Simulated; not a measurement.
# Rh2Zr, r2SCAN: a self-consistent calculation at fixed positions

Program: an electronic-structure code (development build), plane waves with its own PAW datasets. The cell is a known structure type with other elements put in, then strained and with its atoms displaced. It was generated, and needn't be a real material.

## Input

Lengths are in Å, energies in eV and positions fractional. Keys for the starting density, mixing and convergence are left out.

```yaml
crystal:
  lattice:
    - [0.045223, 3.903246, -0.031023]
    - [3.903518, 0.045223, -0.132182]
    - [2.128259, 2.010352, -4.686709]
  atoms:
    - { symbol: Rh, position: [0.757101, 0.250263, 0.481443] }
    - { symbol: Rh, position: [0.258497, 0.785737, 0.504358] }
    - { symbol: Zr, position: [0.005031, 0.022516, 0.995752] }
kpoints:
  mp_grid: { grid: [5, 5, 4], shift: [0.5, 0.5, 0.5] }
magnetization:
  spin_polarized: false
scf:
  occupations: { method: methfessel_paxton, width: 0.0102 }
  lower_state_search: "off"
hamiltonian:
  pseudopotentials: { kind: paw }
  xc: r2scan
basis:
  ecutwfc: 500
```

## Result

- Free energy: -17024.9865 eV per cell, -5674.9955 eV per atom (its zero depends on the PAW datasets)
- Energy extrapolated to zero smearing: -17024.9865 eV per cell
- Valence electrons: 46
- k-points at the start of the run: 50
- Spin: not polarised

Electrons near each atom are the smooth valence density's integral over a sphere (radii in Å: Rh 1.40, Zr 1.40). The spheres may overlap, only waves up to 11 Å⁻¹ are summed, and the values aren't ionic charges.

| Atom | Electrons |
|---|---|
| Rh 1 | 16.11 |
| Rh 2 | 16.11 |
| Zr 3 | 9.67 |

Long-wave Fourier components of the smooth valence density, as its integral over the cell times exp(-iG·r), in electrons:

| h k l | d, Å | Re | Im |
|---|---|---|---|
| 0 0 1 | 4.597 | -19.2 | -1.01 |
| 0 1 1 | 3.677 | 2.55 | -0.51 |
| 1 0 1 | 3.611 | 8.87 | -0.04 |
| 1 0 0 | 3.573 | 6.80 | -0.21 |
| 0 1 0 | 3.504 | 9.33 | -1.25 |
| 1 1 1 | 2.788 | -14.2 | 1.52 |
| 1 -1 0 | 2.727 | -14.2 | -0.67 |
| 0 1 2 | 2.491 | 9.00 | -0.50 |
| 1 1 2 | 2.448 | 21.3 | -1.76 |
| 1 0 2 | 2.428 | 1.74 | -0.01 |
| 1 0 -1 | 2.393 | 3.05 | -0.14 |
| 1 -1 -1 | 2.384 | 21.0 | 0.68 |
| 0 1 -1 | 2.334 | 3.30 | -0.56 |
| 1 1 0 | 2.325 | 20.1 | -3.34 |

This state isn't known to be the ground state.
